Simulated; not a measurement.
# Ho2BaNiSr5, PBE: a self-consistent calculation at fixed positions

Program: an electronic-structure code (development build), plane waves with its own PAW datasets. The cell is disordered. It was generated, and needn't be a real material.

## Input

Lengths are in Å, energies in eV and positions fractional. Keys for the starting density, mixing and convergence are left out.

```yaml
crystal:
  lattice:
    - [6.813566, 0.297116, -1.145384]
    - [-0.310445, 6.014205, -0.408878]
    - [0.06356, -0.314304, 5.717005]
  atoms:
    - { symbol: Ho, position: [0.48298, 0.286002, 0.01722] }
    - { symbol: Ho, position: [0.198454, 0.036584, 0.451538] }
    - { symbol: Ba, position: [0.285461, 0.534313, 0.431882] }
    - { symbol: Ni, position: [0.849651, 0.924258, 0.177183] }
    - { symbol: Sr, position: [0.857827, 0.739195, 0.591599] }
    - { symbol: Sr, position: [0.753292, 0.23644, 0.494496] }
    - { symbol: Sr, position: [0.874452, 0.498387, 0.099785] }
    - { symbol: Sr, position: [0.418642, 0.774246, 0.954747] }
    - { symbol: Sr, position: [0.082977, 0.09876, 0.934085] }
kpoints:
  mp_grid: { grid: [3, 3, 3], shift: [0.0, 0.5, 0.5] }
magnetization:
  spin_polarized: false
scf:
  occupations: { method: fermi_dirac }
  lower_state_search: "off"
hamiltonian:
  pseudopotentials: { kind: paw }
  xc: pbe
basis:
  ecutwfc: 420
```

## Result

- Free energy: -52134.8026 eV per cell, -5792.7558 eV per atom (its zero depends on the PAW datasets)
- Energy extrapolated to zero smearing: -52134.0969 eV per cell
- Valence electrons: 120
- k-points at the start of the run: 14
- Spin: not polarised

Electrons near each atom are the smooth valence density's integral over a sphere (radii in Å: Ho 1.40, Ba 1.40, Ni 1.38, Sr 1.40). The spheres may overlap, only waves up to 11 Å⁻¹ are summed, and the values aren't ionic charges.

| Atom | Electrons |
|---|---|
| Ho 1 | 19.20 |
| Ho 2 | 19.23 |
| Ba 3 | 7.64 |
| Ni 4 | 17.74 |
| Sr 5 | 8.33 |
| Sr 6 | 8.34 |
| Sr 7 | 8.42 |
| Sr 8 | 8.28 |
| Sr 9 | 8.51 |

Long-wave Fourier components of the smooth valence density, as its integral over the cell times exp(-iG·r), in electrons:

| h k l | d, Å | Re | Im |
|---|---|---|---|
| 1 0 0 | 6.829 | 6.68 | -1.47 |
| 0 1 0 | 5.989 | 21.4 | -9.78 |
| 0 0 1 | 5.612 | 8.12 | -20.6 |
| 1 0 -1 | 4.715 | -23.5 | 18.4 |
| 1 -1 0 | 4.540 | 24.7 | -19.8 |
| 1 1 0 | 4.467 | 10.1 | 7.99 |
| 0 1 -1 | 4.374 | -7.48 | 1.89 |
| 1 0 1 | 4.035 | -9.23 | 3.39 |
| 1 1 -1 | 3.885 | -13.2 | 18.3 |
| 0 1 1 | 3.863 | -7.26 | -15.2 |
| 1 -1 -1 | 3.548 | 3.05 | 9.87 |
| 1 -1 1 | 3.511 | 4.46 | -7.77 |
| 2 0 0 | 3.415 | -6.68 | 20.2 |
| 1 1 1 | 3.203 | 9.70 | 14.2 |

This state isn't known to be the ground state.
